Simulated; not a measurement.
# Te2Th2O2, r2SCAN: a self-consistent calculation at fixed positions

Program: an electronic-structure code (development build), plane waves with its own PAW datasets. The cell is a known structure type with other elements put in, at an estimated volume, with no exact symmetry. It was generated, and needn't be a real material.

## Input

Lengths are in Å, energies in eV and positions fractional. Keys for the starting density, mixing and convergence are left out.

```yaml
crystal:
  lattice:
    - [4.12428794, -0.0284402, -0.02098113]
    - [-0.0284402, 4.12070085, -0.06865589]
    - [-0.03841558, -0.12570397, 7.49956353]
  atoms:
    - { symbol: Te, position: [0.252229, 0.300341, 0.615955] }
    - { symbol: Te, position: [0.725103, 0.762645, 0.351481] }
    - { symbol: Th, position: [0.186736, 0.231881, 0.132318] }
    - { symbol: Th, position: [0.736037, 0.708892, 0.804371] }
    - { symbol: O, position: [0.772161, 0.299518, 0.979569] }
    - { symbol: O, position: [0.192074, 0.773108, 0.990296] }
kpoints:
  mp_grid: { grid: [5, 5, 3], shift: [0.5, 0.5, 0.0] }
magnetization:
  spin_polarized: false
scf:
  occupations: { method: gaussian, width: 0.0123 }
  lower_state_search: "off"
hamiltonian:
  pseudopotentials: { kind: paw }
  xc: r2scan
basis:
  ecutwfc: 500
```

## Result

- Free energy: -41626.5868 eV per cell, -6937.7645 eV per atom (its zero depends on the PAW datasets)
- Energy extrapolated to zero smearing: -41626.5868 eV per cell
- Valence electrons: 68
- k-points at the start of the run: 38
- Spin: not polarised

Electrons near each atom are the smooth valence density's integral over a sphere (radii in Å: Te 1.40, Th 1.40, O 0.95). The spheres may overlap, only waves up to 11 Å⁻¹ are summed, and the values aren't ionic charges.

| Atom | Electrons |
|---|---|
| Te 1 | 14.35 |
| Te 2 | 14.28 |
| Th 3 | 8.76 |
| Th 4 | 8.64 |
| O 5 | 5.88 |
| O 6 | 5.83 |

Long-wave Fourier components of the smooth valence density, as its integral over the cell times exp(-iG·r), in electrons:

| h k l | d, Å | Re | Im |
|---|---|---|---|
| 0 0 1 | 7.496 | 1.69 | 1.01 |
| 1 0 0 | 4.124 | 2.51 | 0.60 |
| 0 1 0 | 4.119 | -4.51 | 0.60 |
| 0 0 2 | 3.748 | 2.88 | -0.59 |
| 0 1 -1 | 3.662 | -6.16 | 4.56 |
| 1 0 -1 | 3.629 | -2.26 | 0.90 |
| 1 0 1 | 3.597 | 12.0 | -0.08 |
| 0 1 1 | 3.560 | 8.56 | -5.17 |
| 1 -1 0 | 2.935 | 16.6 | 2.36 |
| 1 1 0 | 2.894 | -15.8 | -1.68 |
| 0 1 -2 | 2.820 | 21.3 | -7.76 |
| 1 0 -2 | 2.788 | 25.5 | -3.38 |
| 1 0 2 | 2.759 | -19.8 | -7.81 |
| 1 -1 1 | 2.748 | -14.7 | -6.86 |

This state isn't known to be the ground state.
